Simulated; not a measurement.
# Ca2BiN3, BLYP: a self-consistent calculation at fixed positions

Program: an electronic-structure code (development build), plane waves with its own PAW datasets. The cell is a known structure type with other elements put in, at an estimated volume, with no exact symmetry. It was generated, and needn't be a real material.

## Input

Lengths are in Å, energies in eV and positions fractional. Keys for the starting density, mixing and convergence are left out.

```yaml
crystal:
  lattice:
    - [0.03286997, 0.0137996, 3.42922918]
    - [-0.0124624, -4.01810963, -0.01600193]
    - [6.45029116, 2.02233544, -1.64489218]
  atoms:
    - { symbol: Ca, position: [0.647418, 0.163399, 0.298701] }
    - { symbol: Ca, position: [0.338918, 0.841168, 0.694775] }
    - { symbol: Bi, position: [0.010796, 0.512512, 0.996302] }
    - { symbol: "N", position: [0.829256, 0.336727, 0.681342] }
    - { symbol: "N", position: [0.147189, 0.660767, 0.311238] }
    - { symbol: "N", position: [0.986854, 0.999142, 0.001707] }
kpoints:
  mp_grid: { grid: [5, 5, 3], shift: [0.0, 0.5, 0.0] }
magnetization:
  spin_polarized: false
scf:
  occupations: { method: fermi_dirac }
  lower_state_search: "off"
hamiltonian:
  pseudopotentials: { kind: paw }
  xc: blyp
basis:
  ecutwfc: 420
```

## Result

- Free energy: -17225.3927 eV per cell, -2870.8988 eV per atom (its zero depends on the PAW datasets)
- Energy extrapolated to zero smearing: -17225.3581 eV per cell
- Valence electrons: 50
- k-points at the start of the run: 38
- Spin: not polarised

Electrons near each atom are the smooth valence density's integral over a sphere (radii in Å: Ca 1.40, Bi 1.40, N 1.02). The spheres may overlap, only waves up to 11 Å⁻¹ are summed, and the values aren't ionic charges.

| Atom | Electrons |
|---|---|
| Ca 1 | 8.57 |
| Ca 2 | 8.56 |
| Bi 3 | 13.57 |
| N 4 | 4.80 |
| N 5 | 4.80 |
| N 6 | 5.08 |

Long-wave Fourier components of the smooth valence density, as its integral over the cell times exp(-iG·r), in electrons:

| h k l | d, Å | Re | Im |
|---|---|---|---|
| 0 0 1 | 6.460 | 8.08 | 0.04 |
| 0 1 -1 | 3.843 | -1.67 | 0.83 |
| 0 1 0 | 3.830 | -2.67 | 0.63 |
| 1 0 0 | 3.330 | 9.67 | -0.27 |
| 1 0 -1 | 3.298 | 9.28 | -0.38 |
| 0 0 2 | 3.230 | -2.62 | -0.32 |
| 0 1 -2 | 2.947 | -7.70 | 1.37 |
| 0 1 1 | 2.929 | -8.07 | 0.54 |
| 1 0 1 | 2.708 | 13.9 | -0.07 |
| 1 0 -2 | 2.658 | 13.4 | -0.61 |
| 1 -1 0 | 2.618 | -19.6 | -0.78 |
| 1 1 -1 | 2.598 | -19.4 | 1.01 |
| 1 -1 1 | 2.442 | 1.47 | 0.38 |
| 1 1 0 | 2.419 | 2.91 | 1.43 |

This state isn't known to be the ground state.
